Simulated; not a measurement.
# O15Sn10K10, PBE: a self-consistent calculation at fixed positions

Program: an electronic-structure code (development build), plane waves with its own PAW datasets. The cell is a slab in vacuum. It was generated, and needn't be a real material.

## Input

Lengths are in Å, energies in eV and positions fractional. Keys for the starting density, mixing and convergence are left out.

```yaml
crystal:
  lattice:
    - [5.995441, 0.0, 0.0]
    - [2.884229, 5.259625, 0.0]
    - [0.0, 0.0, 40.45337002]
  atoms:
    - { symbol: O, position: [0.107622, 0.105589, 0.23409411] }
    - { symbol: O, position: [0.431546, 0.415863, 0.35796051] }
    - { symbol: O, position: [0.740909, 0.809807, 0.48361049] }
    - { symbol: O, position: [0.132605, 0.082965, 0.59867195] }
    - { symbol: O, position: [0.402159, 0.427118, 0.73154393] }
    - { symbol: O, position: [0.757873, 0.254203, 0.29565764] }
    - { symbol: O, position: [0.107426, 0.616693, 0.41264012] }
    - { symbol: O, position: [0.384992, 0.929625, 0.53802233] }
    - { symbol: O, position: [0.78181, 0.2622, 0.66641166] }
    - { symbol: O, position: [0.120647, 0.561593, 0.78912403] }
    - { symbol: O, position: [0.26548, 0.833715, 0.297818] }
    - { symbol: O, position: [0.612659, 0.080534, 0.41977207] }
    - { symbol: O, position: [0.911923, 0.42703, 0.54204605] }
    - { symbol: O, position: [0.247473, 0.791889, 0.66850725] }
    - { symbol: O, position: [0.622494, 0.05631, 0.78988154] }
    - { symbol: Sn, position: [0.285659, 0.278483, 0.21011847] }
    - { symbol: Sn, position: [0.558071, 0.634427, 0.32387423] }
    - { symbol: Sn, position: [0.955937, 0.919089, 0.45264666] }
    - { symbol: Sn, position: [0.2736, 0.20518, 0.5745873] }
    - { symbol: Sn, position: [0.554535, 0.55849, 0.69861326] }
    - { symbol: Sn, position: [0.988361, 0.9668, 0.27296952] }
    - { symbol: Sn, position: [0.231128, 0.284417, 0.39034853] }
    - { symbol: Sn, position: [0.606369, 0.575365, 0.51511225] }
    - { symbol: Sn, position: [0.907331, 0.968689, 0.63299678] }
    - { symbol: Sn, position: [0.288531, 0.246796, 0.75287896] }
    - { symbol: K, position: [0.323188, 0.241859, 0.29375558] }
    - { symbol: K, position: [0.639279, 0.584065, 0.42191979] }
    - { symbol: K, position: [0.948542, 0.922477, 0.54590784] }
    - { symbol: K, position: [0.271262, 0.228876, 0.66968182] }
    - { symbol: K, position: [0.561765, 0.613652, 0.7891185] }
    - { symbol: K, position: [0.623994, 0.638283, 0.22829787] }
    - { symbol: K, position: [0.962397, 0.96218, 0.36590605] }
    - { symbol: K, position: [0.240997, 0.285374, 0.48001332] }
    - { symbol: K, position: [0.538994, 0.573633, 0.61103616] }
    - { symbol: K, position: [0.972311, 0.900283, 0.72446016] }
kpoints:
  mp_grid: { grid: [4, 4, 1], shift: [0.0, 0.0, 0.0] }
magnetization:
  spin_polarized: false
scf:
  occupations: { method: fermi_dirac }
  lower_state_search: "off"
hamiltonian:
  pseudopotentials: { kind: paw }
  xc: pbe
efield:
  axis: 3
  dipole_correction: true
  amplitude: -0.269
basis:
  ecutwfc: 420
```

## Result

- Free energy: -84129.4639 eV per cell, -2403.6990 eV per atom (its zero depends on the PAW datasets)
- Energy extrapolated to zero smearing: -84129.2671 eV per cell
- Valence electrons: 320
- k-points at the start of the run: 10
- Spin: not polarised

Electrons near each atom are the smooth valence density's integral over a sphere (radii in Å: O 0.95, Sn 1.40, K 1.40). The spheres may overlap, only waves up to 11 Å⁻¹ are summed, and the values aren't ionic charges.

| Atom | Electrons |
|---|---|
| O 1 | 5.63 |
| O 2 | 5.55 |
| O 3 | 5.56 |
| O 4 | 5.90 |
| O 5 | 5.88 |
| O 6 | 5.71 |
| O 7 | 5.64 |
| O 8 | 5.64 |
| O 9 | 5.66 |
| O 10 | 5.37 |
| O 11 | 5.92 |
| O 12 | 5.53 |
| O 13 | 5.64 |
| O 14 | 5.61 |
| O 15 | 5.34 |
| Sn 16 | 12.18 |
| Sn 17 | 12.38 |
| Sn 18 | 12.18 |
| Sn 19 | 13.13 |
| Sn 20 | 12.49 |
| Sn 21 | 13.20 |
| Sn 22 | 12.33 |
| Sn 23 | 12.41 |
| Sn 24 | 12.22 |
| Sn 25 | 12.79 |
| K 26 | 7.88 |
| K 27 | 7.83 |
| K 28 | 7.86 |
| K 29 | 7.85 |
| K 30 | 7.81 |
| K 31 | 7.81 |
| K 32 | 7.87 |
| K 33 | 7.83 |
| K 34 | 7.85 |
| K 35 | 7.85 |

Long-wave Fourier components of the smooth valence density, as its integral over the cell times exp(-iG·r), in electrons:

| h k l | d, Å | Re | Im |
|---|---|---|---|
| 0 0 1 | 40.453 | -155 | 2.33 |
| 0 0 2 | 20.227 | -54.7 | 1.07 |
| 0 0 3 | 13.485 | 26.2 | -1.20 |
| 0 0 4 | 10.113 | 41.3 | -2.13 |
| 0 0 5 | 8.091 | 4.22 | -0.40 |
| 0 0 6 | 6.742 | -22.4 | 0.79 |
| 0 0 7 | 5.779 | -6.48 | 11.0 |
| 0 1 0 | 5.260 | 5.37 | -17.9 |
| 1 0 0 | 5.257 | -10.2 | -28.1 |
| 0 1 1 | 5.216 | -11.6 | -8.55 |
| 0 1 -1 | 5.216 | -7.16 | 8.30 |
| 1 0 1 | 5.213 | -7.07 | -7.56 |
| 1 0 -1 | 5.213 | -3.49 | 12.0 |
| 1 1 0 | 5.160 | 15.9 | -4.83 |

This state isn't known to be the ground state.
